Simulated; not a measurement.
# P2V2Se6, r2SCAN +U: a self-consistent calculation at fixed positions

Program: an electronic-structure code (development build), plane waves with its own PAW datasets. The cell is a known structure type with other elements put in, at an estimated volume. It was generated, and needn't be a real material.

## Input

Lengths are in Å, energies in eV and positions fractional. Keys for the starting density, mixing and convergence are left out.

```yaml
crystal:
  lattice:
    - [6.626049, 0.0, 0.0]
    - [-3.313025, 5.738328, 0.0]
    - [0.0, 0.0, 5.540797]
  atoms:
    - { symbol: P, position: [0.3333, 0.6667, 0.75] }
    - { symbol: P, position: [0.6666, 0.3333, 0.25] }
    - { symbol: V, position: [0.0, 0.0, 0.0] }
    - { symbol: V, position: [0.0, 0.0, 0.5] }
    - { symbol: Se, position: [0.16531, 0.33062, 0.25] }
    - { symbol: Se, position: [0.83469, 0.16531, 0.75] }
    - { symbol: Se, position: [0.66938, 0.83469, 0.25] }
    - { symbol: Se, position: [0.83469, 0.66938, 0.75] }
    - { symbol: Se, position: [0.16531, 0.83469, 0.25] }
    - { symbol: Se, position: [0.33062, 0.16531, 0.75] }
kpoints:
  mp_grid: { grid: [3, 3, 3], shift: [0.0, 0.0, 0.0] }
magnetization:
  spin_polarized: true
  magnetic_field: 323.43
scf:
  occupations: { method: fermi_dirac }
hamiltonian:
  pseudopotentials: { kind: paw }
  xc: r2scan
  hubbard: { projectors: atomic, sites: [{ species: V, l: d, u_eff: 2.22 }] }
basis:
  ecutwfc: 500
```

## Result

- Free energy: -40213.6902 eV per cell, -4021.3690 eV per atom (its zero depends on the PAW datasets)
- Energy extrapolated to zero smearing: -40213.6103 eV per cell
- Valence electrons: 132
- k-points at the start of the run: 8
- Spin: collinear
- Total spin moment of the cell: about 4.5 μB

Electrons near each atom are the smooth valence density's integral over a sphere (radii in Å: P 1.39, V 1.40, Se 1.40). The spheres may overlap, only waves up to 11 Å⁻¹ are summed, and the values aren't ionic charges. The spin moments are the program's own, from other spheres that don't overlap.

| Atom | Electrons | Spin moment, μB |
|---|---|---|
| P 1 | 3.67 | 1.50 |
| P 2 | 3.67 | 1.50 |
| V 3 | 12.93 | 1.54 |
| V 4 | 12.93 | 1.54 |
| Se 5 | 15.02 | -0.28 |
| Se 6 | 15.02 | -0.28 |
| Se 7 | 15.02 | -0.28 |
| Se 8 | 15.02 | -0.28 |
| Se 9 | 15.02 | -0.28 |
| Se 10 | 15.02 | -0.28 |

Long-wave Fourier components of the smooth valence density, as its integral over the cell times exp(-iG·r), in electrons:

| h k l | d, Å | Re | Im |
|---|---|---|---|
| 0 1 0 | 5.738 | 33.9 | 0.00 |
| 1 0 0 | 5.738 | 33.9 | 0.00 |
| 1 -1 0 | 5.738 | 33.9 | 0.00 |
| 0 1 1 | 3.986 | 16.9 | 0.00 |
| 0 1 -1 | 3.986 | -16.9 | 0.00 |
| 1 0 1 | 3.986 | -16.9 | 0.00 |
| 1 0 -1 | 3.986 | 16.9 | 0.00 |
| 1 -1 1 | 3.986 | 16.9 | 0.00 |
| 1 -1 -1 | 3.986 | -16.9 | 0.00 |
| 1 1 0 | 3.313 | -1.11 | 0.00 |
| 1 -2 0 | 3.313 | -1.11 | 0.00 |
| 2 -1 0 | 3.313 | -1.11 | 0.00 |
| 0 2 0 | 2.869 | -16.9 | 0.00 |
| 2 0 0 | 2.869 | -16.9 | 0.00 |

This state isn't known to be the ground state.
